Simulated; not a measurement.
# H8Na2Ga2Pd3La, PBE: a self-consistent calculation at fixed positions

Program: an electronic-structure code (development build), plane waves with its own PAW datasets. The cell is a stack of two films. It was generated, and needn't be a real material.

## Input

Lengths are in Å, energies in eV and positions fractional. Keys for the starting density, mixing and convergence are left out.

```yaml
crystal:
  lattice:
    - [8.986298, -0.033453, -0.173611]
    - [0.128916, -4.492216, 0.028409]
    - [-0.126565, -0.044525, 6.762404]
  atoms:
    - { symbol: H, position: [0.953142, 0.841095, 0.331459] }
    - { symbol: H, position: [0.493425, 0.544781, 0.271284] }
    - { symbol: H, position: [0.605915, 0.880953, 0.058483] }
    - { symbol: H, position: [0.847228, 0.363909, 0.524842] }
    - { symbol: H, position: [0.887881, 0.377698, 0.127575] }
    - { symbol: H, position: [0.357163, 0.98292, 0.252473] }
    - { symbol: H, position: [0.583119, 0.973172, 0.444075] }
    - { symbol: H, position: [0.104787, 0.363476, 0.368679] }
    - { symbol: Na, position: [0.09175, 0.044381, 0.094494] }
    - { symbol: Na, position: [0.33645, 0.28695, 0.554995] }
    - { symbol: Ga, position: [0.951094, 0.503925, 0.340702] }
    - { symbol: Ga, position: [0.511757, 0.833724, 0.270098] }
    - { symbol: Pd, position: [0.461016, 0.739918, 0.770281], spin: 1.0 }
    - { symbol: Pd, position: [0.250513, 0.214838, 0.889795], spin: 1.0 }
    - { symbol: Pd, position: [0.972872, 0.247515, 0.732922], spin: 1.0 }
    - { symbol: La, position: [0.739188, 0.750595, 0.883972] }
kpoints:
  mp_grid: { grid: [2, 4, 3], shift: [0.5, 0.5, 0.5] }
magnetization:
  spin_polarized: true
scf:
  occupations: { method: fermi_dirac, width: 0.0263 }
hamiltonian:
  pseudopotentials: { kind: paw }
  xc: pbe
basis:
  ecutwfc: 420
```

## Result

- Free energy: -37829.9489 eV per cell, -2364.3718 eV per atom (its zero depends on the PAW datasets)
- Energy extrapolated to zero smearing: -37829.9438 eV per cell
- Valence electrons: 117
- k-points at the start of the run: 12
- Spin: collinear, with every site's spin moment under 0.01 μB

Electrons near each atom are the smooth valence density's integral over a sphere (radii in Å: H 0.66, Na 1.40, Ga 1.40, Pd 1.40, La 1.40). The spheres may overlap, only waves up to 11 Å⁻¹ are summed, and the values aren't ionic charges.

| Atom | Electrons |
|---|---|
| H 1 | 0.71 |
| H 2 | 0.84 |
| H 3 | 0.79 |
| H 4 | 0.66 |
| H 5 | 0.67 |
| H 6 | 0.71 |
| H 7 | 0.72 |
| H 8 | 0.72 |
| Na 9 | 8.68 |
| Na 10 | 8.41 |
| Ga 11 | 12.60 |
| Ga 12 | 12.93 |
| Pd 13 | 17.18 |
| Pd 14 | 17.22 |
| Pd 15 | 17.19 |
| La 16 | 8.35 |

Long-wave Fourier components of the smooth valence density, as its integral over the cell times exp(-iG·r), in electrons:

| h k l | d, Å | Re | Im |
|---|---|---|---|
| 1 0 0 | 8.977 | 1.53 | -14.9 |
| 0 0 1 | 6.758 | 9.09 | 20.8 |
| 1 0 -1 | 5.502 | -9.27 | -3.68 |
| 1 0 1 | 5.302 | 9.70 | -9.03 |
| 0 1 0 | 4.491 | 3.01 | -7.81 |
| 2 0 0 | 4.488 | 26.9 | 16.0 |
| 1 1 0 | 4.070 | -31.0 | -44.4 |
| 1 -1 0 | 3.965 | 12.9 | 27.7 |
| 2 0 -1 | 3.807 | -2.77 | -5.41 |
| 0 1 1 | 3.764 | 29.8 | 1.61 |
| 0 1 -1 | 3.717 | -0.98 | 1.31 |
| 2 0 1 | 3.674 | -26.6 | -23.4 |
| 1 1 -1 | 3.495 | -10.4 | -14.2 |
| 1 1 1 | 3.479 | 12.4 | -5.03 |

This state isn't known to be the ground state.
